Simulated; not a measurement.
# RuTi, PBE: a self-consistent calculation at fixed positions

Program: an electronic-structure code (development build), plane waves with its own PAW datasets. The cell is a slab in vacuum. It was generated, and needn't be a real material.

## Input

Lengths are in Å, energies in eV and positions fractional. Keys for the starting density, mixing and convergence are left out.

```yaml
crystal:
  lattice:
    - [4.482291, 0.0, 0.0]
    - [2.223269, -3.82823, 0.0]
    - [0.0, 0.0, 11.88248]
  atoms:
    - { symbol: Ru, position: [0.280819, 0.199205, 0.114107] }
    - { symbol: Ti, position: [0.594592, 0.605646, 0.028258] }
kpoints:
  mp_grid: { grid: [5, 5, 1], shift: [0.5, 0.5, 0.0] }
magnetization:
  spin_polarized: false
scf:
  occupations: { method: fermi_dirac }
  lower_state_search: "off"
hamiltonian:
  pseudopotentials: { kind: paw }
  xc: pbe
basis:
  ecutwfc: 420
```

## Result

- Free energy: -8373.3849 eV per cell, -4186.6924 eV per atom (its zero depends on the PAW datasets)
- Energy extrapolated to zero smearing: -8373.3575 eV per cell
- Valence electrons: 28
- k-points at the start of the run: 13
- Spin: not polarised

Electrons near each atom are the smooth valence density's integral over a sphere (radii in Å: Ru 1.40, Ti 1.40). The spheres may overlap, only waves up to 11 Å⁻¹ are summed, and the values aren't ionic charges.

| Atom | Electrons |
|---|---|
| Ru 1 | 14.80 |
| Ti 2 | 10.53 |

Long-wave Fourier components of the smooth valence density, as its integral over the cell times exp(-iG·r), in electrons:

| h k l | d, Å | Re | Im |
|---|---|---|---|
| 0 0 1 | 11.883 | 23.0 | -12.2 |
| 0 0 2 | 5.941 | 11.7 | -17.5 |
| 0 0 3 | 3.961 | 1.21 | -14.6 |
| 1 0 0 | 3.876 | -9.25 | -6.77 |
| 1 1 0 | 3.860 | -8.98 | -9.47 |
| 0 1 0 | 3.828 | -2.88 | -5.88 |
| 1 0 1 | 3.685 | -14.7 | -1.23 |
| 1 0 -1 | 3.685 | -2.01 | -6.65 |
| 1 1 1 | 3.671 | -8.44 | -1.97 |
| 1 1 -1 | 3.671 | -3.65 | -15.5 |
| 0 1 1 | 3.644 | -9.53 | -4.30 |
| 0 1 -1 | 3.644 | 2.40 | -2.09 |
| 1 0 2 | 3.246 | -14.7 | 6.74 |
| 1 0 -2 | 3.246 | 2.24 | -1.85 |

This state isn't known to be the ground state.
